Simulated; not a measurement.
# Ba2Co2O6, r2SCAN: a self-consistent calculation at fixed positions

Program: an electronic-structure code (development build), plane waves with its own PAW datasets. The cell is a known structure type with other elements put in, at an estimated volume. It was generated, and needn't be a real material.

## Input

Lengths are in Å, energies in eV and positions fractional. Keys for the starting density, mixing and convergence are left out.

```yaml
crystal:
  lattice:
    - [3.99067262, 3.99067262, 0.0]
    - [3.99067262, -3.99067262, 0.0]
    - [0.0, 0.0, 4.24725388]
  atoms:
    - { symbol: Ba, position: [0.0, 0.0, 0.0] }
    - { symbol: Ba, position: [0.5, 0.5, 0.0] }
    - { symbol: Co, position: [0.0, 0.5, 0.5382], spin: 3.0 }
    - { symbol: Co, position: [0.5, 0.0, 0.5382], spin: -3.0 }
    - { symbol: O, position: [0.0, 0.5, 0.113] }
    - { symbol: O, position: [0.5, 0.0, 0.113] }
    - { symbol: O, position: [0.25, 0.25, 0.615] }
    - { symbol: O, position: [0.75, 0.75, 0.615] }
    - { symbol: O, position: [0.25, 0.75, 0.615] }
    - { symbol: O, position: [0.75, 0.25, 0.615] }
kpoints:
  mp_grid: { grid: [3, 3, 4], shift: [0.5, 0.5, 0.0] }
magnetization:
  spin_polarized: true
scf:
  occupations: { method: fermi_dirac }
hamiltonian:
  pseudopotentials: { kind: paw }
  xc: r2scan
basis:
  ecutwfc: 500
```

## Result

- Free energy: -25605.9119 eV per cell, -2560.5912 eV per atom (its zero depends on the PAW datasets)
- Energy extrapolated to zero smearing: -25605.8891 eV per cell
- Valence electrons: 90
- k-points at the start of the run: 9
- Spin: collinear
- Total spin moment of the cell: about 0.0 μB

Electrons near each atom are the smooth valence density's integral over a sphere (radii in Å: Ba 1.40, Co 1.39, O 0.95). The spheres may overlap, only waves up to 11 Å⁻¹ are summed, and the values aren't ionic charges. The spin moments are the program's own, from other spheres that don't overlap.

| Atom | Electrons | Spin moment, μB |
|---|---|---|
| Ba 1 | 7.42 | 0.00 |
| Ba 2 | 7.42 | 0.00 |
| Co 3 | 16.87 | 2.81 |
| Co 4 | 16.87 | -2.81 |
| O 5 | 5.61 | 0.51 |
| O 6 | 5.61 | -0.51 |
| O 7 | 5.64 | 0.00 |
| O 8 | 5.64 | 0.00 |
| O 9 | 5.64 | 0.00 |
| O 10 | 5.64 | 0.00 |

Long-wave Fourier components of the smooth valence density, as the integral over the cell of the density times exp(-iG·r), in electrons:

| h k l | d, Å | Re | Im |
|---|---|---|---|
| 0 0 1 | 4.247 | -24.0 | 13.8 |
| 1 1 0 | 3.991 | -27.3 | 0.00 |
| 1 -1 0 | 3.991 | -27.3 | 0.00 |
| 1 1 1 | 2.908 | 23.3 | 0.07 |
| 1 1 -1 | 2.908 | 23.3 | -0.07 |
| 1 -1 1 | 2.908 | 23.3 | 0.07 |
| 1 -1 -1 | 2.908 | 23.3 | -0.07 |
| 2 0 0 | 2.822 | 21.1 | 0.00 |
| 0 2 0 | 2.822 | 21.1 | 0.00 |
| 2 0 1 | 2.350 | -0.41 | -9.53 |
| 2 0 -1 | 2.350 | -0.41 | 9.53 |
| 0 2 1 | 2.350 | -0.41 | -9.53 |
| 0 2 -1 | 2.350 | -0.41 | 9.53 |
| 0 0 2 | 2.124 | 22.7 | -28.5 |

This state isn't known to be the ground state.
